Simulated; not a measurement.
# BiKYb2, PBE: a self-consistent calculation at fixed positions

Program: an electronic-structure code (development build), plane waves with its own PAW datasets. The cell is a known structure type with other elements put in, at an estimated volume. It was generated, and needn't be a real material.

## Input

Lengths are in Å, energies in eV and positions fractional. Keys for the starting density, mixing and convergence are left out.

```yaml
crystal:
  lattice:
    - [4.2188309, 0.0, 0.0]
    - [-2.10941545, 3.65361867, 0.0]
    - [-2.10941545, 1.21786989, 7.59427571]
  atoms:
    - { symbol: Bi, position: [0.5, 0.5, 0.5] }
    - { symbol: K, position: [0.0, 0.0, 0.0] }
    - { symbol: Yb, position: [0.23852, 0.76148, 0.71556], spin: 1, spin_axis: [1.0, 0.0, 0.0] }
    - { symbol: Yb, position: [0.76148, 0.23852, 0.28444], spin: 1, spin_axis: [-0.5, 0.86602, 0.0] }
kpoints:
  mp_grid: { grid: [5, 5, 3], shift: [0.0, 0.0, 0.0] }
magnetization:
  noncollinear: true
  spin_orbit: false
scf:
  occupations: { method: methfessel_paxton, width: 0.073 }
hamiltonian:
  pseudopotentials: { kind: paw }
  xc: pbe
basis:
  ecutwfc: 420
```

## Result

- Free energy: -41523.1825 eV per cell, -10380.7956 eV per atom (its zero depends on the PAW datasets)
- Energy extrapolated to zero smearing: -41523.1822 eV per cell
- Valence electrons: 72
- k-points at the start of the run: 24
- Spin: spinor wavefunctions
- Total spin moment of the cell: about (0.1, 0.2, 0.0) μB

Electrons near each atom are the smooth valence density's integral over a sphere (radii in Å: Bi 1.40, K 1.40, Yb 1.40). The spheres may overlap, only waves up to 11 Å⁻¹ are summed, and the values aren't ionic charges. The spin moments are the program's own, under a smooth weight round each atom that overlaps its neighbours', so an atom can show some of a neighbour's spin and they needn't add up to the total.

| Atom | Electrons | Spin moment (x, y, z), μB |
|---|---|---|
| Bi 1 | 13.24 | 0.00, 0.00, 0.00 |
| K 2 | 7.96 | 0.01, 0.01, 0.00 |
| Yb 3 | 22.17 | 0.01, 0.02, 0.00 |
| Yb 4 | 22.17 | 0.01, 0.02, 0.00 |

Long-wave Fourier components of the smooth valence density, as its integral over the cell times exp(-iG·r), in electrons:

| h k l | d, Å | Re | Im |
|---|---|---|---|
| 0 0 1 | 7.594 | -15.1 | 0.00 |
| 0 0 2 | 3.797 | -17.6 | 0.00 |
| 0 1 0 | 3.607 | -1.21 | 0.00 |
| 1 -1 -1 | 3.607 | -1.20 | 0.00 |
| 1 0 0 | 3.607 | -1.21 | 0.00 |
| 0 1 1 | 3.479 | -20.4 | 0.00 |
| 1 -1 0 | 3.479 | -20.4 | 0.00 |
| 1 0 -1 | 3.479 | -20.4 | 0.00 |
| 0 1 -1 | 3.075 | 45.1 | 0.00 |
| 1 0 1 | 3.075 | 45.1 | 0.00 |
| 1 -1 -2 | 3.075 | 45.1 | 0.00 |
| 0 1 2 | 2.850 | 8.66 | 0.00 |
| 1 0 -2 | 2.850 | 8.66 | 0.00 |
| 1 -1 1 | 2.850 | 8.66 | 0.00 |

This state isn't known to be the ground state.
